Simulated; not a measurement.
# Lu7Te2Pd2, PBE with spin-orbit coupling: a self-consistent calculation at fixed positions

Program: an electronic-structure code (development build), plane waves with its own PAW datasets. The cell is strained, with displaced atoms. It was generated, and needn't be a real material.

## Input

Lengths are in Å, energies in eV and positions fractional. Keys for the starting density, mixing and convergence are left out.

```yaml
crystal:
  lattice:
    - [-1.835653, 7.499321, 4.530776]
    - [3.842766, 0.00845, 0.0569]
    - [1.8687, 7.570815, -4.632131]
  atoms:
    - { symbol: Lu, position: [0.994338, 0.065463, 0.972841] }
    - { symbol: Te, position: [0.261997, 0.790703, 0.753513] }
    - { symbol: Lu, position: [0.926576, 0.319556, 0.344508] }
    - { symbol: Lu, position: [0.60002, 0.277632, 0.083528] }
    - { symbol: Pd, position: [0.661964, 0.951169, 0.833487] }
    - { symbol: Pd, position: [0.13576, 0.875115, 0.32304] }
    - { symbol: Lu, position: [0.278594, 0.647347, 0.054423] }
    - { symbol: Lu, position: [0.945354, 0.699456, 0.680968] }
    - { symbol: Lu, position: [0.322959, 0.51682, 0.460784] }
    - { symbol: Lu, position: [0.550803, 0.400284, 0.705628] }
    - { symbol: Te, position: [0.699973, 0.701312, 0.346625] }
kpoints:
  mp_grid: { grid: [3, 5, 3], shift: [0.0, 0.5, 0.0] }
magnetization:
  noncollinear: true
  spin_orbit: true
scf:
  occupations: { method: fermi_dirac, width: 0.0397 }
hamiltonian:
  pseudopotentials: { kind: paw_fr }
  xc: pbe
basis:
  ecutwfc: 420
```

## Result

- Free energy: -131168.0734 eV per cell, -11924.3703 eV per atom (its zero depends on the PAW datasets)
- Energy extrapolated to zero smearing: -131168.0521 eV per cell
- Valence electrons: 243
- k-points at the start of the run: 23
- Spin: spinor wavefunctions, with every site's spin moment under 0.01 μB

Electrons near each atom are the smooth valence density's integral over a sphere (radii in Å: Lu 1.40, Te 1.40, Pd 1.40). The spheres may overlap, only waves up to 11 Å⁻¹ are summed, and the values aren't ionic charges.

| Atom | Electrons |
|---|---|
| Lu 1 | 22.87 |
| Te 2 | 14.42 |
| Lu 3 | 23.20 |
| Lu 4 | 22.83 |
| Pd 5 | 17.53 |
| Pd 6 | 17.52 |
| Lu 7 | 23.02 |
| Lu 8 | 22.88 |
| Lu 9 | 22.86 |
| Lu 10 | 23.10 |
| Te 11 | 14.39 |

Long-wave Fourier components of the smooth valence density, as its integral over the cell times exp(-iG·r), in electrons:

| h k l | d, Å | Re | Im |
|---|---|---|---|
| 0 0 1 | 7.910 | 6.29 | 5.11 |
| 1 0 0 | 7.815 | 7.38 | -2.78 |
| 1 0 1 | 7.535 | -18.3 | -11.6 |
| 1 0 -1 | 4.608 | 1.32 | 19.0 |
| 1 0 2 | 4.436 | -8.54 | -0.71 |
| 2 0 1 | 4.385 | 4.97 | -9.65 |
| 0 0 2 | 3.955 | -6.69 | 13.7 |
| 2 0 0 | 3.907 | 9.54 | -9.54 |
| 2 0 2 | 3.767 | -15.2 | 4.47 |
| 0 1 1 | 3.727 | 18.0 | -6.52 |
| 1 -1 0 | 3.718 | -4.94 | -1.85 |
| 0 1 0 | 3.584 | -23.9 | 14.8 |
| 1 -1 -1 | 3.509 | -30.8 | -4.68 |
| 1 -1 1 | 3.238 | 8.30 | 17.8 |

This state isn't known to be the ground state.
